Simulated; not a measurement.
# O2S2Cu2La2, LDA: a self-consistent calculation at fixed positions

Program: an electronic-structure code (development build), plane waves with its own PAW datasets. The cell is a crystal's, with a point defect. It was generated, and needn't be a real material. It carries a charge of -1 e.

## Input

Lengths are in Å, energies in eV and positions fractional. Keys for the starting density, mixing and convergence are left out.

```yaml
crystal:
  lattice:
    - [4.00512, 0.010261, -0.00678]
    - [0.010261, 3.988696, -0.007475]
    - [-0.014451, -0.015932, 8.480735]
  atoms:
    - { symbol: O, position: [0.238158, 0.744277, 0.998645] }
    - { symbol: O, position: [0.757695, 0.240213, 0.019443] }
    - { symbol: S, position: [0.246717, 0.217597, 0.657379] }
    - { symbol: Cu, position: [0.772421, 0.754348, 0.385111], spin: 1, spin_axis: [-0.64749, -0.69565, -0.31118] }
    - { symbol: La, position: [0.239815, 0.23528, 0.150789] }
    - { symbol: La, position: [0.733026, 0.78673, 0.860598] }
    - { symbol: Cu, position: [0.230937, 0.815984, 0.503607], spin: 1, spin_axis: [-0.12564, -0.81704, 0.56273] }
    - { symbol: S, position: [0.728283, 0.258974, 0.509003] }
kpoints:
  mp_grid: { grid: [5, 5, 2], shift: [0.5, 0.0, 0.5] }
magnetization:
  noncollinear: true
  spin_orbit: false
scf:
  occupations: { method: gaussian, width: 0.1022 }
hamiltonian:
  pseudopotentials: { kind: paw }
  xc: lda
total_charge: -1
basis:
  ecutwfc: 420
```

## Result

- Free energy: -28107.9843 eV per cell, -3513.4980 eV per atom (its zero depends on the PAW datasets)
- Energy extrapolated to zero smearing: -28107.9732 eV per cell
- Valence electrons: 85
- k-points at the start of the run: 25
- Spin: spinor wavefunctions, with every site's spin moment under 0.01 μB

Electrons near each atom are the smooth valence density's integral over a sphere (radii in Å: O 0.95, S 1.32, Cu 1.40, La 1.40). The spheres may overlap, only waves up to 11 Å⁻¹ are summed, and the values aren't ionic charges.

| Atom | Electrons |
|---|---|
| O 1 | 5.73 |
| O 2 | 5.75 |
| S 3 | 5.67 |
| Cu 4 | 19.10 |
| La 5 | 8.43 |
| La 6 | 8.42 |
| Cu 7 | 19.16 |
| S 8 | 5.52 |

Long-wave Fourier components of the smooth valence density, as the integral over the cell of the density times exp(-iG·r), in electrons:

| h k l | d, Å | Re | Im |
|---|---|---|---|
| 0 0 1 | 8.481 | -17.2 | -7.96 |
| 0 0 2 | 4.240 | 28.0 | 10.6 |
| 1 0 0 | 4.005 | 4.20 | -0.20 |
| 0 1 0 | 3.989 | 9.60 | 23.5 |
| 1 0 -1 | 3.626 | -8.25 | 4.87 |
| 1 0 1 | 3.617 | 2.90 | 0.58 |
| 0 1 -1 | 3.615 | -9.85 | -21.7 |
| 0 1 1 | 3.604 | -1.38 | -19.7 |
| 1 0 -2 | 2.917 | 25.2 | -9.82 |
| 0 1 -2 | 2.911 | 30.0 | 14.1 |
| 1 0 2 | 2.907 | -20.8 | -7.37 |
| 0 1 2 | 2.900 | -19.3 | 14.3 |
| 1 1 0 | 2.833 | 1.07 | -1.65 |
| 0 0 3 | 2.827 | -4.32 | -10.8 |

This state isn't known to be the ground state.
